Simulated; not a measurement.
# Ge8Li4Zr4, a composed functional: a self-consistent calculation at fixed positions

Program: an electronic-structure code (development build), plane waves with its own PAW datasets. The cell is a known structure type with other elements put in, at an estimated volume. It was generated, and needn't be a real material.

## Input

Lengths are in Å, energies in eV and positions fractional. Keys for the starting density, mixing and convergence are left out.

```yaml
crystal:
  lattice:
    - [7.833771, 0.0, 0.0]
    - [0.0, 3.814959, 0.0]
    - [0.0, 0.0, 10.454735]
  atoms:
    - { symbol: Ge, position: [0.66, 0.25, 0.677] }
    - { symbol: Ge, position: [0.84, 0.75, 0.177] }
    - { symbol: Ge, position: [0.16, 0.25, 0.823] }
    - { symbol: Ge, position: [0.34, 0.75, 0.323] }
    - { symbol: Li, position: [0.995, 0.25, 0.617] }
    - { symbol: Li, position: [0.505, 0.75, 0.117] }
    - { symbol: Li, position: [0.495, 0.25, 0.883] }
    - { symbol: Li, position: [0.005, 0.75, 0.383] }
    - { symbol: Ge, position: [0.227, 0.25, 0.437] }
    - { symbol: Ge, position: [0.273, 0.75, 0.937] }
    - { symbol: Ge, position: [0.727, 0.25, 0.063] }
    - { symbol: Ge, position: [0.773, 0.75, 0.563] }
    - { symbol: Zr, position: [0.135, 0.25, 0.135] }
    - { symbol: Zr, position: [0.365, 0.75, 0.635] }
    - { symbol: Zr, position: [0.635, 0.25, 0.365] }
    - { symbol: Zr, position: [0.865, 0.75, 0.865] }
kpoints:
  mp_grid: { grid: [3, 5, 2], shift: [0.5, 0.0, 0.0] }
magnetization:
  spin_polarized: false
scf:
  occupations: { method: gaussian, width: 0.0294 }
  lower_state_search: "off"
hamiltonian:
  pseudopotentials: { kind: paw }
  xc: { exchange: r2scan, correlation: pbe }
basis:
  ecutwfc: 500
```

## Result

- Free energy: -52022.5367 eV per cell, -3251.4085 eV per atom (its zero depends on the PAW datasets)
- Energy extrapolated to zero smearing: -52022.5362 eV per cell
- Valence electrons: 172
- k-points at the start of the run: 12
- Spin: not polarised

Electrons near each atom are the smooth valence density's integral over a sphere (radii in Å: Ge 1.40, Li 1.40, Zr 1.40). The spheres may overlap, only waves up to 11 Å⁻¹ are summed, and the values aren't ionic charges.

| Atom | Electrons |
|---|---|
| Ge 1 | 13.12 |
| Ge 2 | 13.12 |
| Ge 3 | 13.12 |
| Ge 4 | 13.12 |
| Li 5 | 2.87 |
| Li 6 | 2.87 |
| Li 7 | 2.87 |
| Li 8 | 2.87 |
| Ge 9 | 13.15 |
| Ge 10 | 13.15 |
| Ge 11 | 13.15 |
| Ge 12 | 13.15 |
| Zr 13 | 9.74 |
| Zr 14 | 9.74 |
| Zr 15 | 9.74 |
| Zr 16 | 9.74 |

Long-wave Fourier components of the smooth valence density, as its integral over the cell times exp(-iG·r), in electrons:

| h k l | d, Å | Re | Im |
|---|---|---|---|
| 1 0 1 | 6.269 | 14.9 | 0.00 |
| 1 0 -1 | 6.269 | 14.9 | 0.00 |
| 0 0 2 | 5.227 | 0.99 | 0.00 |
| 1 0 2 | 4.348 | 39.1 | 0.00 |
| 1 0 -2 | 4.348 | -39.1 | 0.00 |
| 2 0 0 | 3.917 | -56.1 | 0.00 |
| 2 0 1 | 3.668 | 8.44 | 0.00 |
| 2 0 -1 | 3.668 | -8.44 | 0.00 |
| 0 1 1 | 3.584 | 6.56 | 0.00 |
| 0 1 -1 | 3.584 | -6.56 | 0.00 |
| 1 1 1 | 3.259 | 9.32 | 0.00 |
| 1 1 -1 | 3.259 | 9.32 | 0.00 |
| 1 -1 1 | 3.259 | -9.32 | 0.00 |
| 1 -1 -1 | 3.259 | -9.32 | 0.00 |

This state isn't known to be the ground state.
